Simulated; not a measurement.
# TeSm, HSE06: a self-consistent calculation at fixed positions

Program: an electronic-structure code (development build), plane waves with its own PAW datasets. The cell matches entry 1541234 of the Crystallography Open Database, at 0.999 times its volume per atom.

## Input

Lengths are in Å, energies in eV and positions fractional. Keys for the starting density, mixing and convergence are left out.

```yaml
crystal:
  lattice:
    - [0.0, 3.288966, 3.288966]
    - [3.288966, 0.0, 3.288966]
    - [3.288966, 3.288966, 0.0]
  atoms:
    - { symbol: Te, position: [0.5, 0.5, 0.5] }
    - { symbol: Sm, position: [0.0, 0.0, 0.0], spin: 5.0 }
kpoints:
  mp_grid: { grid: [3, 3, 3], shift: [0, 0, 0] }
magnetization:
  spin_polarized: true
scf:
  occupations: { method: fermi_dirac }
hamiltonian:
  pseudopotentials: { kind: paw }
  xc: hse06
basis:
  ecutwfc: 420
```

## Result

The hybrid ran on the mesh above. Its free energy and density were then corrected to a 5×5×5 mesh, by adding the change that a PBE run showed between the two meshes.

- Free energy: -15234.8351 eV per cell, -7617.4176 eV per atom (its zero depends on the PAW datasets)
- Valence electrons: 32
- Spin: collinear
- Total spin moment of the cell: about 6.0 μB

Electrons near each atom are the smooth valence density's integral over a sphere (radii in Å: Te 1.40, Sm 1.40). The spheres may overlap, only waves up to 11 Å⁻¹ are summed, and the values aren't ionic charges. The spin moments are the program's own, from other spheres that don't overlap.

| Atom | Electrons | Spin moment, μB |
|---|---|---|
| Te 1 | 14.26 | -0.05 |
| Sm 2 | 13.78 | 5.92 |

Long-wave Fourier components of the smooth valence density, as its integral over the cell times exp(-iG·r), in electrons:

| h k l | d, Å | Re | Im |
|---|---|---|---|
| 0 0 1 | 3.798 | -0.68 | 0.00 |
| 0 1 0 | 3.798 | -0.68 | 0.00 |
| 1 0 0 | 3.798 | -0.68 | 0.00 |
| 1 1 1 | 3.798 | -0.68 | 0.00 |
| 0 1 1 | 3.289 | 19.8 | 0.00 |
| 1 0 1 | 3.289 | 19.8 | 0.00 |
| 1 1 0 | 3.289 | 19.8 | 0.00 |
| 0 1 -1 | 2.326 | 13.9 | 0.00 |
| 1 0 -1 | 2.326 | 13.9 | 0.00 |
| 1 1 2 | 2.326 | 13.9 | 0.00 |
| 1 2 1 | 2.326 | 13.9 | 0.00 |
| 1 -1 0 | 2.326 | 13.9 | 0.00 |
| 2 1 1 | 2.326 | 13.9 | 0.00 |
| 0 1 2 | 1.983 | -0.58 | 0.00 |

This state isn't known to be the ground state. A hybrid can settle in a wrong state on a partly filled d or f shell, so these values are doubtful.
